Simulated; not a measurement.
# OH2, a composed functional: a self-consistent calculation at fixed positions

Program: an electronic-structure code (development build), plane waves with its own PAW datasets. The system is an isolated atom, molecule or cluster in a periodic box.

## Input

Lengths are in Å, energies in eV and positions fractional. Keys for the starting density, mixing and convergence are left out.

```yaml
crystal:
  lattice:
    - [8.349756, 0.0, 0.0]
    - [0.0, 8.724528, 0.0]
    - [0.0, 0.0, 8.32475]
  atoms:
    - { symbol: O, position: [0.455294965, 0.53737974, 0.510396725] }
    - { symbol: H, position: [0.460777259, 0.435737235, 0.54333745] }
    - { symbol: H, position: [0.544705035, 0.564262765, 0.45666255] }
kpoints:
  mp_grid: { grid: [1, 1, 1], shift: [0.0, 0.0, 0.0] }
magnetization:
  spin_polarized: false
scf:
  occupations: { method: fixed }
  lower_state_search: "off"
hamiltonian:
  pseudopotentials: { kind: paw }
  xc: { exchange: pbe, correlation: lyp }
basis:
  ecutwfc: 420
```

## Result

- Free energy: -599.5030 eV per cell, -199.8343 eV per atom (its zero depends on the PAW datasets)
- Valence electrons: 8
- k-points at the start of the run: 1
- Spin: not polarised

Electrons near each atom are the smooth valence density's integral over a sphere (radii in Å: O 0.95, H 0.66). The spheres may overlap, only waves up to 11 Å⁻¹ are summed, and the values aren't ionic charges.

| Atom | Electrons |
|---|---|
| O 1 | 6.05 |
| H 2 | 1.15 |
| H 3 | 1.24 |

Long-wave Fourier components of the smooth valence density, as its integral over the cell times exp(-iG·r), in electrons:

| h k l | d, Å | Re | Im |
|---|---|---|---|
| 0 1 0 | 8.725 | -7.37 | 1.48 |
| 1 0 0 | 8.350 | -7.30 | -1.74 |
| 0 0 1 | 8.325 | -7.52 | 0.41 |
| 1 1 0 | 6.032 | 7.02 | 0.26 |
| 1 -1 0 | 6.032 | 6.45 | 2.96 |
| 0 1 1 | 6.023 | 6.93 | -1.78 |
| 0 1 -1 | 6.023 | 6.94 | -1.02 |
| 1 0 1 | 5.895 | 7.03 | 1.26 |
| 1 0 -1 | 5.895 | 6.72 | 2.03 |
| 1 1 1 | 4.885 | -6.76 | 0.13 |
| 1 1 -1 | 4.885 | -6.48 | -0.63 |
| 1 -1 1 | 4.885 | -6.22 | -2.47 |
| 1 -1 -1 | 4.885 | -5.93 | -3.12 |
| 0 2 0 | 4.362 | 5.77 | -2.51 |

This state isn't known to be the ground state.
